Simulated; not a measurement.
# Au4Be4H4RuNa2, r2SCAN: a self-consistent calculation at fixed positions

Program: an electronic-structure code (development build), plane waves with its own PAW datasets. The cell is a stack of two films. It was generated, and needn't be a real material.

## Input

Lengths are in Å, energies in eV and positions fractional. Keys for the starting density, mixing and convergence are left out.

```yaml
crystal:
  lattice:
    - [4.844791, 0.005352, -0.021136]
    - [-0.23457, -4.808409, 0.004637]
    - [-0.037467, -0.00646, 8.565647]
  atoms:
    - { symbol: Au, position: [0.824644, 0.734964, 0.330591] }
    - { symbol: Au, position: [0.338869, 0.432611, 0.427069] }
    - { symbol: Au, position: [0.533072, 0.948025, 0.077848] }
    - { symbol: Au, position: [0.030623, 0.235242, 0.178149] }
    - { symbol: Be, position: [0.528656, 0.439929, 0.17825] }
    - { symbol: Be, position: [0.024606, 0.750402, 0.077612] }
    - { symbol: Be, position: [0.838587, 0.226217, 0.425773] }
    - { symbol: Be, position: [0.339236, 0.932185, 0.333724] }
    - { symbol: H, position: [0.257241, 0.002153, 0.830585] }
    - { symbol: H, position: [0.019317, 0.210939, 0.628212] }
    - { symbol: H, position: [0.752389, 0.510901, 0.8939] }
    - { symbol: H, position: [0.466122, 0.786233, 0.629936] }
    - { symbol: Ru, position: [0.244434, 0.998766, 0.643758] }
    - { symbol: Na, position: [0.259764, 0.50699, 0.861786] }
    - { symbol: Na, position: [0.750001, 0.004484, 0.8647] }
kpoints:
  mp_grid: { grid: [4, 4, 2], shift: [0.0, 0.5, 0.5] }
magnetization:
  spin_polarized: false
scf:
  occupations: { method: cold, width: 0.0104 }
  lower_state_search: "off"
hamiltonian:
  pseudopotentials: { kind: paw }
  xc: r2scan
basis:
  ecutwfc: 500
```

## Result

- Free energy: -61953.2279 eV per cell, -4130.2152 eV per atom (its zero depends on the PAW datasets)
- Energy extrapolated to zero smearing: -61953.2278 eV per cell
- Valence electrons: 122
- k-points at the start of the run: 16
- Spin: not polarised

Electrons near each atom are the smooth valence density's integral over a sphere (radii in Å: Au 1.40, Be 1.31, H 0.66, Ru 1.40, Na 1.40). The spheres may overlap, only waves up to 11 Å⁻¹ are summed, and the values aren't ionic charges.

| Atom | Electrons |
|---|---|
| Au 1 | 18.01 |
| Au 2 | 17.96 |
| Au 3 | 18.06 |
| Au 4 | 18.03 |
| Be 5 | 1.91 |
| Be 6 | 1.74 |
| Be 7 | 1.72 |
| Be 8 | 1.83 |
| H 9 | 0.72 |
| H 10 | 0.76 |
| H 11 | 0.56 |
| H 12 | 0.76 |
| Ru 13 | 15.49 |
| Na 14 | 8.38 |
| Na 15 | 8.90 |

Long-wave Fourier components of the smooth valence density, as its integral over the cell times exp(-iG·r), in electrons:

| h k l | d, Å | Re | Im |
|---|---|---|---|
| 0 0 1 | 8.565 | 0.48 | -24.8 |
| 1 0 0 | 4.839 | -1.28 | -12.4 |
| 0 1 0 | 4.808 | 14.1 | -1.06 |
| 0 0 2 | 4.283 | -5.26 | 3.04 |
| 1 0 -1 | 4.229 | -17.6 | 22.0 |
| 1 0 1 | 4.197 | 11.7 | 6.00 |
| 0 1 1 | 4.195 | 15.5 | 6.93 |
| 0 1 -1 | 4.190 | 17.5 | -11.8 |
| 1 -1 0 | 3.499 | 14.1 | 21.8 |
| 1 1 0 | 3.329 | -21.5 | 3.07 |
| 1 -1 -1 | 3.247 | -29.9 | 32.0 |
| 1 -1 1 | 3.231 | -13.7 | 8.87 |
| 1 0 -2 | 3.221 | -9.19 | -4.89 |
| 0 1 2 | 3.200 | -15.2 | -29.7 |

This state isn't known to be the ground state.
